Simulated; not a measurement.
# Pb2Bi2Cl2O3, a composed functional: a self-consistent calculation at fixed positions

Program: an electronic-structure code (development build), plane waves with its own PAW datasets. The cell is a crystal's, with a point defect. It was generated, and needn't be a real material.

## Input

Lengths are in Å, energies in eV and positions fractional. Keys for the starting density, mixing and convergence are left out.

```yaml
crystal:
  lattice:
    - [-5.457511, 0.058854, 0.046586]
    - [0.05831, -5.38101, 0.034045]
    - [2.677322, -0.067366, 5.947104]
  atoms:
    - { symbol: Pb, position: [0.394525, 0.719177, 0.768019] }
    - { symbol: Pb, position: [0.595766, 0.288761, 0.223343] }
    - { symbol: Bi, position: [0.120325, 0.770942, 0.21845] }
    - { symbol: Bi, position: [0.914253, 0.258735, 0.82351] }
    - { symbol: Cl, position: [0.731156, 0.727448, 0.52725] }
    - { symbol: Cl, position: [0.242797, 0.211814, 0.4831] }
    - { symbol: O, position: [0.248461, 0.514211, 0.989201] }
    - { symbol: O, position: [0.291366, 0.019132, 0.984394] }
    - { symbol: O, position: [0.771097, 0.487536, 0.020723] }
kpoints:
  mp_grid: { grid: [4, 4, 3], shift: [0.0, 0.5, 0.0] }
magnetization:
  spin_polarized: false
scf:
  occupations: { method: cold, width: 0.0535 }
  lower_state_search: "off"
hamiltonian:
  pseudopotentials: { kind: paw }
  xc: { exchange: slater, correlation: pbe }
total_charge: -1
basis:
  ecutwfc: 420
```

## Result

- Free energy: -50670.8085 eV per cell, -5630.0898 eV per atom (its zero depends on the PAW datasets)
- Energy extrapolated to zero smearing: -50670.8083 eV per cell
- Valence electrons: 91
- k-points at the start of the run: 24
- Spin: not polarised

Electrons near each atom are the smooth valence density's integral over a sphere (radii in Å: Pb 1.40, Bi 1.40, Cl 1.28, O 0.95). The spheres may overlap, only waves up to 11 Å⁻¹ are summed, and the values aren't ionic charges.

| Atom | Electrons |
|---|---|
| Pb 1 | 12.07 |
| Pb 2 | 12.13 |
| Bi 3 | 12.75 |
| Bi 4 | 12.87 |
| Cl 5 | 6.17 |
| Cl 6 | 6.16 |
| O 7 | 5.66 |
| O 8 | 5.56 |
| O 9 | 5.64 |

Long-wave Fourier components of the smooth valence density, as its integral over the cell times exp(-iG·r), in electrons:

| h k l | d, Å | Re | Im |
|---|---|---|---|
| 0 0 1 | 5.969 | 16.2 | -0.40 |
| 0 1 0 | 5.380 | -8.74 | -0.43 |
| 1 0 0 | 4.995 | -0.20 | -7.78 |
| 1 0 -1 | 4.930 | 3.63 | -4.38 |
| 0 1 1 | 4.022 | -6.84 | -4.33 |
| 0 1 -1 | 3.971 | -5.00 | -2.78 |
| 1 -1 0 | 3.687 | -11.5 | -5.90 |
| 1 -1 -1 | 3.681 | 16.1 | -2.39 |
| 1 1 0 | 3.634 | 14.9 | -9.14 |
| 1 1 -1 | 3.590 | -12.4 | -0.81 |
| 1 0 1 | 3.242 | 2.55 | -3.02 |
| 1 0 -2 | 3.189 | -0.08 | -5.29 |
| 0 0 2 | 2.985 | -6.43 | 2.34 |
| 1 -1 1 | 2.780 | -35.0 | -2.22 |

This state isn't known to be the ground state.
